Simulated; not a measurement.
# Mo2, PBE: a self-consistent calculation at fixed positions

Program: an electronic-structure code (development build), plane waves with its own PAW datasets. The system is an isolated atom, molecule or cluster in a periodic box.

## Input

Lengths are in Å, energies in eV and positions fractional. Keys for the starting density, mixing and convergence are left out.

```yaml
crystal:
  lattice:
    - [11.692616, 0.0, 0.0]
    - [0.0, 7.277368, 0.0]
    - [0.0, 0.0, 9.322736]
  atoms:
    - { symbol: Mo, position: [0.060238, 0.518364, 0.796153] }
    - { symbol: Mo, position: [0.851375, 0.692974, 0.877456] }
kpoints:
  mp_grid: { grid: [1, 1, 1], shift: [0.0, 0.0, 0.0] }
magnetization:
  spin_polarized: false
scf:
  occupations: { method: fermi_dirac }
  lower_state_search: "off"
hamiltonian:
  pseudopotentials: { kind: paw }
  xc: pbe
basis:
  ecutwfc: 420
```

## Result

- Free energy: -9897.2830 eV per cell, -4948.6415 eV per atom (its zero depends on the PAW datasets)
- Energy extrapolated to zero smearing: -9897.0885 eV per cell
- Valence electrons: 28
- k-points at the start of the run: 1
- Spin: not polarised

Electrons near each atom are the smooth valence density's integral over a sphere (radii in Å: Mo 1.40). The spheres may overlap, only waves up to 11 Å⁻¹ are summed, and the values aren't ionic charges.

| Atom | Electrons |
|---|---|
| Mo 1 | 12.14 |
| Mo 2 | 12.14 |

Long-wave Fourier components of the smooth valence density, as its integral over the cell times exp(-iG·r), in electrons:

| h k l | d, Å | Re | Im |
|---|---|---|---|
| 1 0 0 | 11.693 | 20.5 | 5.85 |
| 0 0 1 | 9.323 | 13.0 | 21.5 |
| 1 0 1 | 7.289 | 6.04 | 22.0 |
| 1 0 -1 | 7.289 | 11.4 | -10.5 |
| 0 1 0 | 7.277 | -16.7 | 13.0 |
| 1 1 0 | 6.178 | -21.7 | 8.84 |
| 1 -1 0 | 6.178 | -5.26 | -7.22 |
| 2 0 0 | 5.846 | 5.50 | 3.41 |
| 0 1 1 | 5.737 | -15.2 | -5.73 |
| 0 1 -1 | 5.737 | 2.61 | 21.9 |
| 1 1 1 | 5.150 | -17.6 | -13.0 |
| 1 1 -1 | 5.150 | -3.28 | 20.5 |
| 1 -1 1 | 5.150 | 5.06 | -12.1 |
| 1 -1 -1 | 5.150 | -2.96 | 0.25 |

This state isn't known to be the ground state.
